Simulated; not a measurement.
# Co2B6V2, PBE0: a self-consistent calculation at fixed positions

Program: an electronic-structure code (development build), plane waves with its own PAW datasets. The cell is strained, with displaced atoms. It was generated, and needn't be a real material.

## Input

Lengths are in Å, energies in eV and positions fractional. Keys for the starting density, mixing and convergence are left out.

```yaml
crystal:
  lattice:
    - [3.05119, 0.011395, 0.071065]
    - [1.492704, -8.426837, 0.20811]
    - [-0.069663, 0.058608, -2.903486]
  atoms:
    - { symbol: Co, position: [0.200497, 0.589018, 0.745077] }
    - { symbol: Co, position: [0.781081, 0.41115, 0.250271] }
    - { symbol: B, position: [0.65926, 0.691843, 0.741744] }
    - { symbol: B, position: [0.336253, 0.309047, 0.254709] }
    - { symbol: V, position: [0.919022, 0.144694, 0.760939] }
    - { symbol: V, position: [0.058435, 0.853974, 0.262416] }
    - { symbol: B, position: [0.335015, 0.345915, 0.739712] }
    - { symbol: B, position: [0.660271, 0.648807, 0.248608] }
    - { symbol: B, position: [0.518927, 0.94669, 0.737089] }
    - { symbol: B, position: [0.480847, 0.05514, 0.252097] }
kpoints:
  mp_grid: { grid: [4, 2, 4], shift: [0, 0, 0] }
magnetization:
  spin_polarized: false
scf:
  occupations: { method: fermi_dirac }
hamiltonian:
  pseudopotentials: { kind: paw }
  xc: pbe0
basis:
  ecutwfc: 420
```

## Result

The hybrid ran on the mesh above. Its free energy and density were then corrected to a 6×2×6 mesh, by adding the change that a PBE run showed between the two meshes.

- Free energy: -17007.1823 eV per cell, -1700.7182 eV per atom (its zero depends on the PAW datasets)
- Valence electrons: 78
- k-points at the start of the run: 20
- Spin: not polarised

Electrons near each atom are the smooth valence density's integral over a sphere (radii in Å: Co 1.39, B 1.15, V 1.40). The spheres may overlap, only waves up to 11 Å⁻¹ are summed, and the values aren't ionic charges.

| Atom | Electrons |
|---|---|
| Co 1 | 18.28 |
| Co 2 | 18.29 |
| B 3 | 4.44 |
| B 4 | 4.48 |
| V 5 | 12.89 |
| V 6 | 12.87 |
| B 7 | 3.98 |
| B 8 | 3.97 |
| B 9 | 3.49 |
| B 10 | 3.49 |

Long-wave Fourier components of the smooth valence density, as its integral over the cell times exp(-iG·r), in electrons:

| h k l | d, Å | Re | Im |
|---|---|---|---|
| 0 1 0 | 8.427 | -12.7 | 0.00 |
| 0 2 0 | 4.213 | 6.34 | -0.12 |
| 1 0 0 | 3.005 | 15.6 | 1.42 |
| 1 1 0 | 2.995 | 16.8 | 1.54 |
| 0 0 1 | 2.899 | -0.84 | 0.00 |
| 0 3 0 | 2.809 | -5.61 | -0.10 |
| 0 1 -1 | 2.777 | 1.97 | -1.20 |
| 0 1 1 | 2.708 | -1.48 | -0.93 |
| 1 -1 0 | 2.690 | -11.3 | -0.78 |
| 1 2 0 | 2.669 | -12.6 | -0.65 |
| 0 2 -1 | 2.435 | -32.0 | -0.83 |
| 0 2 1 | 2.344 | 30.9 | -0.74 |
| 1 -2 0 | 2.271 | 9.98 | 0.73 |
| 1 3 0 | 2.251 | 9.95 | 0.40 |

This state isn't known to be the ground state.
